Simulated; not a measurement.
# Ca2W2F8, r2SCAN: a self-consistent calculation at fixed positions

Program: an electronic-structure code (development build), plane waves with its own PAW datasets. The cell is a known structure type with other elements put in, at an estimated volume. It was generated, and needn't be a real material.

## Input

Lengths are in Å, energies in eV and positions fractional. Keys for the starting density, mixing and convergence are left out.

```yaml
crystal:
  lattice:
    - [0.0, 5.523891, 0.0]
    - [5.523891, 0.0, 0.0]
    - [2.761945, 2.761945, -5.99346555]
  atoms:
    - { symbol: Ca, position: [0.875, 0.625, 0.75] }
    - { symbol: Ca, position: [0.125, 0.375, 0.25] }
    - { symbol: W, position: [0.375, 0.125, 0.75] }
    - { symbol: W, position: [0.625, 0.875, 0.25] }
    - { symbol: F, position: [0.21999, 0.36066, 0.58272] }
    - { symbol: F, position: [0.86066, 0.19729, 0.08272] }
    - { symbol: F, position: [0.69729, 0.05662, 0.58272] }
    - { symbol: F, position: [0.55662, 0.71999, 0.08272] }
    - { symbol: F, position: [0.78001, 0.63934, 0.41728] }
    - { symbol: F, position: [0.13934, 0.80271, 0.91728] }
    - { symbol: F, position: [0.30271, 0.94338, 0.41728] }
    - { symbol: F, position: [0.44338, 0.28001, 0.91728] }
kpoints:
  mp_grid: { grid: [4, 4, 3], shift: [0.5, 0.5, 0.0] }
magnetization:
  spin_polarized: false
scf:
  occupations: { method: fermi_dirac }
  lower_state_search: "off"
hamiltonian:
  pseudopotentials: { kind: paw }
  xc: r2scan
basis:
  ecutwfc: 500
```

## Result

- Free energy: -30913.9906 eV per cell, -2576.1659 eV per atom (its zero depends on the PAW datasets)
- Energy extrapolated to zero smearing: -30913.8416 eV per cell
- Valence electrons: 104
- k-points at the start of the run: 24
- Spin: not polarised

Electrons near each atom are the smooth valence density's integral over a sphere (radii in Å: Ca 1.40, W 1.40, F 0.96). The spheres may overlap, only waves up to 11 Å⁻¹ are summed, and the values aren't ionic charges.

| Atom | Electrons |
|---|---|
| Ca 1 | 8.28 |
| Ca 2 | 8.28 |
| W 3 | 13.56 |
| W 4 | 13.56 |
| F 5 | 6.83 |
| F 6 | 6.83 |
| F 7 | 6.83 |
| F 8 | 6.83 |
| F 9 | 6.83 |
| F 10 | 6.83 |
| F 11 | 6.83 |
| F 12 | 6.83 |

Long-wave Fourier components of the smooth valence density, as its integral over the cell times exp(-iG·r), in electrons:

| h k l | d, Å | Re | Im |
|---|---|---|---|
| 0 1 0 | 5.017 | 10.2 | 0.00 |
| 0 1 1 | 5.017 | 10.2 | 0.00 |
| 1 0 0 | 5.017 | -10.2 | 0.00 |
| 1 0 1 | 5.017 | 10.2 | 0.00 |
| 1 1 2 | 3.272 | 28.8 | 0.00 |
| 1 1 0 | 3.272 | -28.8 | 0.00 |
| 1 -1 1 | 3.272 | 28.8 | 0.00 |
| 1 -1 -1 | 3.272 | -28.8 | 0.00 |
| 0 1 2 | 3.237 | -10.9 | 0.00 |
| 0 1 -1 | 3.237 | -10.9 | 0.00 |
| 1 0 2 | 3.237 | 10.9 | 0.00 |
| 1 0 -1 | 3.237 | -10.9 | 0.00 |
| 0 0 2 | 2.997 | -3.63 | 0.00 |
| 0 2 1 | 2.762 | -3.47 | 0.00 |

This state isn't known to be the ground state.
